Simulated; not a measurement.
# RbMn4As3, LDA +U with spin-orbit coupling: a self-consistent calculation at fixed positions

Program: an electronic-structure code (development build), plane waves with its own PAW datasets. The cell is a known structure type with other elements put in, at an estimated volume. It was generated, and needn't be a real material.

## Input

Lengths are in Å, energies in eV and positions fractional. Keys for the starting density, mixing and convergence are left out.

```yaml
crystal:
  lattice:
    - [4.105589, 0.0, 0.0]
    - [-2.052795, 3.555547, 0.0]
    - [-2.052795, 1.185182, 11.298196]
  atoms:
    - { symbol: Rb, position: [0.5, 0.5, 0.5] }
    - { symbol: Mn, position: [0.08647, 0.91353, 0.25941], spin: 4.5, spin_axis: [-0.17782, 0.10266, 0.97869] }
    - { symbol: Mn, position: [0.91353, 0.08647, 0.74059], spin: 4.5, spin_axis: [-0.17782, 0.10266, 0.97869] }
    - { symbol: Mn, position: [0.30242, 0.69758, 0.90726], spin: 4.5, spin_axis: [-0.17782, 0.10266, 0.97869] }
    - { symbol: Mn, position: [0.69758, 0.30242, 0.09274], spin: 4.5, spin_axis: [-0.17782, 0.10266, 0.97869] }
    - { symbol: As, position: [0.231, 0.769, 0.693] }
    - { symbol: As, position: [0.769, 0.231, 0.307] }
    - { symbol: As, position: [0.0, 0.0, 0.0] }
kpoints:
  mp_grid: { grid: [5, 5, 2], shift: [0.5, 0.5, 0.5] }
magnetization:
  noncollinear: true
  spin_orbit: true
scf:
  occupations: { method: fermi_dirac }
hamiltonian:
  pseudopotentials: { kind: paw_fr }
  xc: lda
  hubbard:
    projectors: all-electron-ortho-atomic
    sites: [{ species: Mn, l: d, u_eff: 2.07 }]
basis:
  ecutwfc: 420
```

## Result

- Free energy: -32853.4045 eV per cell, -4106.6756 eV per atom (its zero depends on the PAW datasets)
- Energy extrapolated to zero smearing: -32853.3781 eV per cell
- Valence electrons: 114
- k-points at the start of the run: 50 (the crystal's symmetry wasn't imposed)
- Spin: spinor wavefunctions
- Total spin moment of the cell: about (0.0, 0.0, 0.0) μB

Electrons near each atom are the smooth valence density's integral over a sphere (radii in Å: Rb 1.40, Mn 1.40, As 1.40). The spheres may overlap, only waves up to 11 Å⁻¹ are summed, and the values aren't ionic charges. The spin moments are the program's own, under a smooth weight round each atom that overlaps its neighbours', so an atom can show some of a neighbour's spin and they needn't add up to the total.

| Atom | Electrons | Spin moment (x, y, z), μB |
|---|---|---|
| Rb 1 | 7.56 | 0.00, 0.00, 0.00 |
| Mn 2 | 14.25 | -3.19, -2.11, -0.23 |
| Mn 3 | 14.25 | 3.19, 2.12, 0.24 |
| Mn 4 | 14.22 | -3.06, -2.03, -0.23 |
| Mn 5 | 14.22 | 3.06, 2.03, 0.22 |
| As 6 | 14.45 | 0.05, 0.03, 0.00 |
| As 7 | 14.45 | -0.05, -0.03, 0.00 |
| As 8 | 14.32 | 0.00, 0.00, 0.00 |

Eigenvalues of the Hubbard occupation matrices (spin and orbital together):

- Mn 2 3d: 0.09 0.09 0.10 0.16 0.16 0.97 0.97 0.98 0.98 0.98
- Mn 3 3d: 0.09 0.09 0.10 0.16 0.16 0.97 0.97 0.98 0.98 0.98
- Mn 4 3d: 0.10 0.10 0.16 0.17 0.19 0.97 0.97 0.97 0.98 0.98
- Mn 5 3d: 0.10 0.10 0.16 0.17 0.19 0.97 0.97 0.97 0.98 0.98

Long-wave Fourier components of the smooth valence density, as its integral over the cell times exp(-iG·r), in electrons:

| h k l | d, Å | Re | Im |
|---|---|---|---|
| 0 0 1 | 11.298 | 18.5 | 0.00 |
| 0 0 2 | 5.649 | -15.8 | 0.00 |
| 0 0 3 | 3.766 | 26.5 | 0.00 |
| 0 1 0 | 3.536 | 20.7 | 0.00 |
| 1 -1 -1 | 3.536 | 20.7 | 0.00 |
| 1 0 0 | 3.536 | 20.7 | 0.00 |
| 0 1 1 | 3.480 | -12.9 | 0.00 |
| 1 -1 0 | 3.480 | -12.9 | 0.00 |
| 1 0 -1 | 3.480 | -12.9 | 0.00 |
| 0 1 -1 | 3.279 | 27.5 | 0.00 |
| 1 -1 -2 | 3.279 | 27.5 | 0.00 |
| 1 0 1 | 3.279 | 27.5 | 0.00 |
| 0 1 2 | 3.149 | -22.8 | 0.00 |
| 1 -1 1 | 3.149 | -22.8 | 0.00 |

This state isn't known to be the ground state.
